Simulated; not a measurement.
# Cs2FeF6Na, PBE +U: a self-consistent calculation at fixed positions

Program: an electronic-structure code (development build), plane waves with its own PAW datasets. The cell is a slab in vacuum. It was generated, and needn't be a real material.

## Input

Lengths are in Å, energies in eV and positions fractional. Keys for the starting density, mixing and convergence are left out.

```yaml
crystal:
  lattice:
    - [10.957791, 0.0, 0.0]
    - [-1.826926, 6.005208, 0.0]
    - [0.0, 0.0, 14.998206]
  atoms:
    - { symbol: Cs, position: [0.855653, 0.466959, 0.140851] }
    - { symbol: Cs, position: [0.594976, 0.856465, 0.068634] }
    - { symbol: Fe, position: [0.957488, 0.034863, 0.014643], spin: 4.0 }
    - { symbol: F, position: [0.059056, 0.301124, 0.060352] }
    - { symbol: F, position: [0.357624, 0.458918, 0.149416] }
    - { symbol: F, position: [0.356356, 0.986944, 0.156902] }
    - { symbol: F, position: [0.061583, 0.865382, 0.054441] }
    - { symbol: F, position: [0.862114, 0.982284, 0.130526] }
    - { symbol: F, position: [0.574049, 0.346164, 0.082171] }
    - { symbol: Na, position: [0.213283, 0.646003, 0.105299] }
kpoints:
  mp_grid: { grid: [2, 3, 1], shift: [0.5, 0.5, 0.0] }
magnetization:
  spin_polarized: true
scf:
  occupations: { method: cold, width: 0.1998 }
hamiltonian:
  pseudopotentials: { kind: paw }
  xc: pbe
  hubbard: { projectors: atomic, sites: [{ species: Fe, l: d, u_eff: 3.63 }] }
basis:
  ecutwfc: 420
```

## Result

- Free energy: -22158.1483 eV per cell, -2215.8148 eV per atom (its zero depends on the PAW datasets)
- Energy extrapolated to zero smearing: -22158.1637 eV per cell
- Valence electrons: 85
- k-points at the start of the run: 3
- Spin: collinear
- Total spin moment of the cell: about 3.0 μB

Electrons near each atom are the smooth valence density's integral over a sphere (radii in Å: Cs 1.40, Fe 1.40, F 0.96, Na 1.40). The spheres may overlap, only waves up to 11 Å⁻¹ are summed, and the values aren't ionic charges. The spin moments are the program's own, from other spheres that don't overlap.

| Atom | Electrons | Spin moment, μB |
|---|---|---|
| Cs 1 | 6.68 | 0.00 |
| Cs 2 | 6.67 | 0.00 |
| Fe 3 | 15.57 | 3.14 |
| F 4 | 6.70 | 0.07 |
| F 5 | 6.50 | -0.39 |
| F 6 | 6.49 | -0.40 |
| F 7 | 6.69 | 0.07 |
| F 8 | 6.67 | 0.04 |
| F 9 | 6.55 | -0.23 |
| Na 10 | 8.20 | 0.00 |

Eigenvalues of the Hubbard occupation matrices (spin up; spin down):

- Fe 3 3d: 0.99 0.99 0.99 1.00 1.00; 0.07 0.08 0.15 0.18 0.98

Long-wave Fourier components of the smooth valence density, as the integral over the cell of the density times exp(-iG·r), in electrons:

| h k l | d, Å | Re | Im |
|---|---|---|---|
| 0 0 1 | 14.998 | 67.5 | -42.2 |
| 1 0 0 | 10.483 | 17.2 | -1.52 |
| 1 0 1 | 8.592 | 14.1 | -0.67 |
| 1 0 -1 | 8.592 | 21.5 | 1.36 |
| 0 0 2 | 7.499 | 28.4 | -58.5 |
| 1 0 2 | 6.099 | 14.2 | 0.64 |
| 1 0 -2 | 6.099 | 22.9 | 8.05 |
| 1 -1 0 | 6.021 | 9.29 | 9.33 |
| 0 1 0 | 6.005 | 12.1 | -0.60 |
| 1 -1 1 | 5.588 | 12.1 | 10.7 |
| 1 -1 -1 | 5.588 | 8.85 | 7.70 |
| 0 1 1 | 5.575 | 13.4 | -0.21 |
| 0 1 -1 | 5.575 | 12.0 | -1.41 |
| 2 0 0 | 5.242 | 15.3 | 8.77 |

This state isn't known to be the ground state.
